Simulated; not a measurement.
# Cu2O4H4, r2SCAN +U: a self-consistent calculation at fixed positions

Program: an electronic-structure code (development build), plane waves with its own PAW datasets. The cell is a slab in vacuum. It was generated, and needn't be a real material.

## Input

Lengths are in Å, energies in eV and positions fractional. Keys for the starting density, mixing and convergence are left out.

```yaml
crystal:
  lattice:
    - [5.297084, 0.0, 0.0]
    - [0.059901, 5.511796, 0.0]
    - [0.0, 0.0, 19.16047935]
  atoms:
    - { symbol: Cu, position: [0.74571, 0.432675, 0.50269974], spin: 1.0 }
    - { symbol: Cu, position: [0.246612, 0.768731, 0.55337474], spin: 1.0 }
    - { symbol: O, position: [0.746223, 0.140028, 0.44362147] }
    - { symbol: O, position: [0.250035, 0.904106, 0.45871277] }
    - { symbol: O, position: [0.806523, 0.722918, 0.55637853] }
    - { symbol: O, position: [0.306946, 0.478604, 0.49632114] }
    - { symbol: H, position: [0.580631, 0.035644, 0.45121087] }
    - { symbol: H, position: [0.08057, 0.018011, 0.45462294] }
    - { symbol: H, position: [0.805619, 0.915213, 0.54084222] }
    - { symbol: H, position: [0.303293, 0.283825, 0.51343766] }
kpoints:
  mp_grid: { grid: [4, 3, 1], shift: [0.5, 0.5, 0.0] }
magnetization:
  spin_polarized: true
scf:
  occupations: { method: fermi_dirac }
hamiltonian:
  pseudopotentials: { kind: paw }
  xc: r2scan
  hubbard:
    projectors: all-electron-ortho-atomic
    sites: [{ species: Cu, l: d, u_eff: 5.22 }]
efield:
  axis: 3
  dipole_correction: true
  amplitude: 0.083
basis:
  ecutwfc: 500
```

## Result

- Free energy: -15591.0183 eV per cell, -1559.1018 eV per atom (its zero depends on the PAW datasets)
- Energy extrapolated to zero smearing: -15591.0128 eV per cell
- Valence electrons: 66
- k-points at the start of the run: 6
- Spin: collinear
- Total spin moment of the cell: about 2.0 μB

Electrons near each atom are the smooth valence density's integral over a sphere (radii in Å: Cu 1.40, O 0.95, H 0.66). The spheres may overlap, only waves up to 11 Å⁻¹ are summed, and the values aren't ionic charges. The spin moments are the program's own, from other spheres that don't overlap.

| Atom | Electrons | Spin moment, μB |
|---|---|---|
| Cu 1 | 18.26 | 0.61 |
| Cu 2 | 18.31 | 0.43 |
| O 3 | 5.68 | 0.06 |
| O 4 | 5.60 | 0.20 |
| O 5 | 5.68 | 0.03 |
| O 6 | 5.60 | 0.14 |
| H 7 | 0.83 | 0.00 |
| H 8 | 0.78 | -0.01 |
| H 9 | 0.77 | 0.00 |
| H 10 | 0.74 | 0.00 |

Long-wave Fourier components of the smooth valence density, as its integral over the cell times exp(-iG·r), in electrons:

| h k l | d, Å | Re | Im |
|---|---|---|---|
| 0 0 1 | 19.160 | -63.3 | 4.45 |
| 0 0 2 | 9.580 | 55.7 | -8.22 |
| 0 0 3 | 6.387 | -44.7 | 10.8 |
| 0 1 0 | 5.512 | -10.0 | 13.1 |
| 0 1 1 | 5.297 | 2.21 | -14.4 |
| 0 1 -1 | 5.297 | 18.7 | -9.38 |
| 1 0 0 | 5.297 | -0.25 | 0.12 |
| 1 0 1 | 5.105 | 4.05 | 0.44 |
| 1 0 -1 | 5.105 | -3.28 | -1.46 |
| 0 0 4 | 4.790 | 31.9 | -11.8 |
| 0 1 2 | 4.777 | 3.45 | 13.2 |
| 0 1 -2 | 4.777 | -26.8 | 3.80 |
| 1 0 2 | 4.636 | -7.50 | -0.07 |
| 1 0 -2 | 4.636 | 5.96 | 3.39 |

This state isn't known to be the ground state.
